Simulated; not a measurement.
# V4Ce2Li2, a composed functional: a self-consistent calculation at fixed positions

Program: an electronic-structure code (development build), plane waves with its own PAW datasets. The cell is a known structure type with other elements put in, at an estimated volume. It was generated, and needn't be a real material.

## Input

Lengths are in Å, energies in eV and positions fractional. Keys for the starting density, mixing and convergence are left out.

```yaml
crystal:
  lattice:
    - [4.03584802, 0.0, 0.0]
    - [2.01792451, -8.20244095, 0.0]
    - [0.0, 0.0, -4.10757606]
  atoms:
    - { symbol: V, position: [0.459, 0.082, 0.75] }
    - { symbol: V, position: [0.541, 0.918, 0.25] }
    - { symbol: Ce, position: [0.099, 0.802, 0.75] }
    - { symbol: Ce, position: [0.901, 0.198, 0.25] }
    - { symbol: V, position: [0.754, 0.492, 0.75] }
    - { symbol: V, position: [0.246, 0.508, 0.25] }
    - { symbol: Li, position: [0.316, 0.368, 0.75] }
    - { symbol: Li, position: [0.684, 0.632, 0.25] }
kpoints:
  mp_grid: { grid: [5, 3, 5], shift: [0.0, 0.5, 0.5] }
magnetization:
  spin_polarized: false
scf:
  occupations: { method: fermi_dirac, width: 0.0152 }
  lower_state_search: "off"
hamiltonian:
  pseudopotentials: { kind: paw }
  xc:
    exchange: { pbe: { weight: 1.0, kappa: 1.045, mu: 0.1652 } }
    correlation: pbesol
basis:
  ecutwfc: 420
```

## Result

- Free energy: -25067.8006 eV per cell, -3133.4751 eV per atom (its zero depends on the PAW datasets)
- Energy extrapolated to zero smearing: -25067.7946 eV per cell
- Valence electrons: 82
- k-points at the start of the run: 24
- Spin: not polarised

Electrons near each atom are the smooth valence density's integral over a sphere (radii in Å: V 1.40, Ce 1.40, Li 1.40). The spheres may overlap, only waves up to 11 Å⁻¹ are summed, and the values aren't ionic charges.

| Atom | Electrons |
|---|---|
| V 1 | 12.32 |
| V 2 | 12.32 |
| Ce 3 | 9.47 |
| Ce 4 | 9.47 |
| V 5 | 12.14 |
| V 6 | 12.14 |
| Li 7 | 3.72 |
| Li 8 | 3.72 |

Long-wave Fourier components of the smooth valence density, as its integral over the cell times exp(-iG·r), in electrons:

| h k l | d, Å | Re | Im |
|---|---|---|---|
| 0 1 0 | 8.202 | -0.17 | 0.00 |
| 0 2 0 | 4.101 | 19.0 | 0.00 |
| 1 1 0 | 3.919 | -9.54 | 0.00 |
| 1 0 0 | 3.919 | -9.54 | 0.00 |
| 0 1 1 | 3.673 | 1.75 | 0.00 |
| 0 1 -1 | 3.673 | -1.75 | 0.00 |
| 1 2 0 | 3.247 | -13.3 | 0.00 |
| 1 -1 0 | 3.247 | -13.3 | 0.00 |
| 0 2 1 | 2.902 | 3.32 | 0.00 |
| 0 2 -1 | 2.902 | -3.32 | 0.00 |
| 1 0 1 | 2.836 | -3.72 | 0.00 |
| 1 0 -1 | 2.836 | 3.72 | 0.00 |
| 1 1 1 | 2.836 | 3.72 | 0.00 |
| 1 1 -1 | 2.836 | -3.72 | 0.00 |

This state isn't known to be the ground state.
